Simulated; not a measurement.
# Ag9As9Se18, a composed functional: a self-consistent calculation at fixed positions

Program: an electronic-structure code (development build), plane waves with its own PAW datasets. The cell is a slab in vacuum. It was generated, and needn't be a real material.

## Input

Lengths are in Å, energies in eV and positions fractional. Keys for the starting density, mixing and convergence are left out.

```yaml
crystal:
  lattice:
    - [3.827673, 0.0, 0.0]
    - [0.087228, 7.860899, 0.0]
    - [0.0, 0.0, 34.95115]
  atoms:
    - { symbol: Ag, position: [0.244537, 0.382926, 0.038388] }
    - { symbol: Ag, position: [0.773493, 0.151788, 0.118732] }
    - { symbol: Ag, position: [0.265925, 0.933734, 0.196384] }
    - { symbol: Ag, position: [0.784187, 0.691814, 0.274212] }
    - { symbol: Ag, position: [0.287821, 0.473508, 0.352066] }
    - { symbol: Ag, position: [0.808277, 0.238391, 0.431601] }
    - { symbol: Ag, position: [0.309766, 0.004269, 0.509545] }
    - { symbol: Ag, position: [0.833922, 0.773927, 0.587448] }
    - { symbol: Ag, position: [0.32399, 0.5482, 0.66595] }
    - { symbol: As, position: [0.259247, 0.884684, 0.03834] }
    - { symbol: As, position: [0.759584, 0.65335, 0.11787] }
    - { symbol: As, position: [0.269772, 0.426086, 0.19567] }
    - { symbol: As, position: [0.774179, 0.200022, 0.274523] }
    - { symbol: As, position: [0.291617, 0.974369, 0.351342] }
    - { symbol: As, position: [0.806855, 0.742704, 0.428838] }
    - { symbol: As, position: [0.331703, 0.498454, 0.507552] }
    - { symbol: As, position: [0.824155, 0.280004, 0.588746] }
    - { symbol: As, position: [0.348433, 0.055235, 0.665673] }
    - { symbol: Se, position: [0.752373, 0.652917, 0.042524] }
    - { symbol: Se, position: [0.266842, 0.425743, 0.118972] }
    - { symbol: Se, position: [0.778221, 0.199133, 0.200134] }
    - { symbol: Se, position: [0.301819, 0.962463, 0.278202] }
    - { symbol: Se, position: [0.786256, 0.744076, 0.353666] }
    - { symbol: Se, position: [0.296335, 0.504376, 0.433279] }
    - { symbol: Se, position: [0.817585, 0.280718, 0.510991] }
    - { symbol: Se, position: [0.319309, 0.042656, 0.590659] }
    - { symbol: Se, position: [0.829205, 0.826436, 0.669261] }
    - { symbol: Se, position: [0.747615, 0.124171, 0.035987] }
    - { symbol: Se, position: [0.269245, 0.876875, 0.115338] }
    - { symbol: Se, position: [0.779229, 0.652445, 0.192406] }
    - { symbol: Se, position: [0.279867, 0.422299, 0.271625] }
    - { symbol: Se, position: [0.792463, 0.196173, 0.34743] }
    - { symbol: Se, position: [0.313364, 0.96291, 0.427779] }
    - { symbol: Se, position: [0.808339, 0.742946, 0.505642] }
    - { symbol: Se, position: [0.319471, 0.508014, 0.583334] }
    - { symbol: Se, position: [0.823673, 0.282621, 0.663127] }
kpoints:
  mp_grid: { grid: [5, 3, 1], shift: [0.5, 0.5, 0.0] }
magnetization:
  spin_polarized: false
scf:
  occupations: { method: fermi_dirac }
  lower_state_search: "off"
hamiltonian:
  pseudopotentials: { kind: paw }
  xc: { exchange: r2scan, correlation: pbe }
basis:
  ecutwfc: 500
```

## Result

- Free energy: -210805.4235 eV per cell, -5855.7062 eV per atom (its zero depends on the PAW datasets)
- Energy extrapolated to zero smearing: -210805.3956 eV per cell
- Valence electrons: 594
- k-points at the start of the run: 8
- Spin: not polarised

Electrons near each atom are the smooth valence density's integral over a sphere (radii in Å: Ag 1.40, As 1.40, Se 1.40). The spheres may overlap, only waves up to 11 Å⁻¹ are summed, and the values aren't ionic charges.

| Atom | Electrons |
|---|---|
| Ag 1 | 17.89 |
| Ag 2 | 17.89 |
| Ag 3 | 17.90 |
| Ag 4 | 17.92 |
| Ag 5 | 17.91 |
| Ag 6 | 17.92 |
| Ag 7 | 17.92 |
| Ag 8 | 17.91 |
| Ag 9 | 17.87 |
| As 10 | 13.73 |
| As 11 | 13.95 |
| As 12 | 13.91 |
| As 13 | 13.96 |
| As 14 | 13.96 |
| As 15 | 13.89 |
| As 16 | 13.91 |
| As 17 | 13.87 |
| As 18 | 13.83 |
| Se 19 | 15.06 |
| Se 20 | 15.09 |
| Se 21 | 15.12 |
| Se 22 | 15.11 |
| Se 23 | 15.11 |
| Se 24 | 15.10 |
| Se 25 | 15.12 |
| Se 26 | 15.06 |
| Se 27 | 15.02 |
| Se 28 | 15.00 |
| Se 29 | 15.06 |
| Se 30 | 15.10 |
| Se 31 | 15.12 |
| Se 32 | 15.13 |
| Se 33 | 15.11 |
| Se 34 | 15.07 |
| Se 35 | 15.10 |
| Se 36 | 15.09 |

Long-wave Fourier components of the smooth valence density, as its integral over the cell times exp(-iG·r), in electrons:

| h k l | d, Å | Re | Im |
|---|---|---|---|
| 0 0 1 | 34.951 | -129 | -173 |
| 0 0 2 | 17.476 | 35.4 | -126 |
| 0 0 3 | 11.650 | 33.0 | -11.0 |
| 0 0 4 | 8.738 | -32.4 | -22.1 |
| 0 1 0 | 7.861 | -1.04 | -1.73 |
| 0 1 1 | 7.669 | -1.23 | 0.81 |
| 0 1 -1 | 7.669 | -1.01 | -1.43 |
| 0 1 2 | 7.169 | -3.46 | 5.30 |
| 0 1 -2 | 7.169 | -0.10 | -2.27 |
| 0 0 5 | 6.990 | -7.44 | -63.7 |
| 0 1 3 | 6.516 | 14.5 | -1.91 |
| 0 1 -3 | 6.516 | -1.39 | -1.66 |
| 0 1 4 | 5.844 | -2.46 | -6.12 |
| 0 1 -4 | 5.844 | -1.51 | -4.63 |

This state isn't known to be the ground state.
